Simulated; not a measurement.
# Lu4Ni2S8, PBE: a self-consistent calculation at fixed positions

Program: an electronic-structure code (development build), plane waves with its own PAW datasets. The cell is a known structure type with other elements put in, then strained and with its atoms displaced. It was generated, and needn't be a real material.

## Input

Lengths are in Å, energies in eV and positions fractional. Keys for the starting density, mixing and convergence are left out.

```yaml
crystal:
  lattice:
    - [-0.177632, 5.442125, 5.278189]
    - [5.023601, -0.080688, 5.181244]
    - [5.101281, 5.422862, -0.158368]
  atoms:
    - { symbol: Lu, position: [0.613997, 0.636194, 0.624188] }
    - { symbol: Lu, position: [0.126687, 0.640963, 0.617326] }
    - { symbol: Lu, position: [0.638388, 0.627242, 0.104634] }
    - { symbol: Lu, position: [0.621629, 0.123394, 0.633584] }
    - { symbol: Ni, position: [0.990114, 0.998096, 0.012859] }
    - { symbol: Ni, position: [0.24626, 0.261639, 0.236693] }
    - { symbol: S, position: [0.391643, 0.397646, 0.381536] }
    - { symbol: S, position: [0.405544, 0.864106, 0.867068] }
    - { symbol: S, position: [0.376148, 0.392131, 0.862822] }
    - { symbol: S, position: [0.853132, 0.406314, 0.866938] }
    - { symbol: S, position: [0.865912, 0.365625, 0.385806] }
    - { symbol: S, position: [0.866564, 0.869822, 0.872106] }
    - { symbol: S, position: [0.393702, 0.850024, 0.377467] }
    - { symbol: S, position: [0.878462, 0.865943, 0.396741] }
kpoints:
  mp_grid: { grid: [3, 3, 3], shift: [0.0, 0.5, 0.0] }
magnetization:
  spin_polarized: true
scf:
  occupations: { method: fermi_dirac }
hamiltonian:
  pseudopotentials: { kind: paw }
  xc: pbe
basis:
  ecutwfc: 420
```

## Result

- Free energy: -77843.1327 eV per cell, -5560.2238 eV per atom (its zero depends on the PAW datasets)
- Energy extrapolated to zero smearing: -77843.0007 eV per cell
- Valence electrons: 184
- k-points at the start of the run: 14
- Spin: collinear
- Total spin moment of the cell: about -0.1 μB

Electrons near each atom are the smooth valence density's integral over a sphere (radii in Å: Lu 1.40, Ni 1.38, S 1.32). The spheres may overlap, only waves up to 11 Å⁻¹ are summed, and the values aren't ionic charges. The spin moments are the program's own, from other spheres that don't overlap.

| Atom | Electrons | Spin moment, μB |
|---|---|---|
| Lu 1 | 23.15 | 0.00 |
| Lu 2 | 23.11 | 0.00 |
| Lu 3 | 23.21 | 0.00 |
| Lu 4 | 23.09 | 0.00 |
| Ni 5 | 17.14 | 1.24 |
| Ni 6 | 17.16 | -1.27 |
| S 7 | 5.49 | -0.08 |
| S 8 | 5.55 | 0.04 |
| S 9 | 5.49 | -0.07 |
| S 10 | 5.52 | 0.07 |
| S 11 | 5.43 | -0.08 |
| S 12 | 5.55 | 0.07 |
| S 13 | 5.50 | -0.08 |
| S 14 | 5.50 | 0.06 |

Long-wave Fourier components of the smooth valence density, as its integral over the cell times exp(-iG·r), in electrons:

| h k l | d, Å | Re | Im |
|---|---|---|---|
| 1 0 0 | 6.244 | -17.1 | 18.1 |
| 0 0 1 | 6.212 | -13.4 | 17.5 |
| 0 1 0 | 6.083 | -15.4 | 20.7 |
| 1 1 1 | 5.963 | -18.6 | -16.0 |
| 1 0 1 | 5.472 | -1.86 | -2.06 |
| 1 1 0 | 5.304 | 0.54 | 1.80 |
| 0 1 1 | 5.146 | -4.50 | -1.35 |
| 0 1 -1 | 3.832 | 29.6 | -3.31 |
| 1 0 -1 | 3.787 | 29.8 | 9.32 |
| 2 1 1 | 3.785 | 30.0 | 1.56 |
| 1 -1 0 | 3.785 | 29.7 | 2.63 |
| 1 1 2 | 3.713 | 29.7 | -3.03 |
| 1 2 1 | 3.606 | 29.2 | -1.00 |
| 2 0 1 | 3.294 | 33.4 | 40.7 |

This state isn't known to be the ground state.
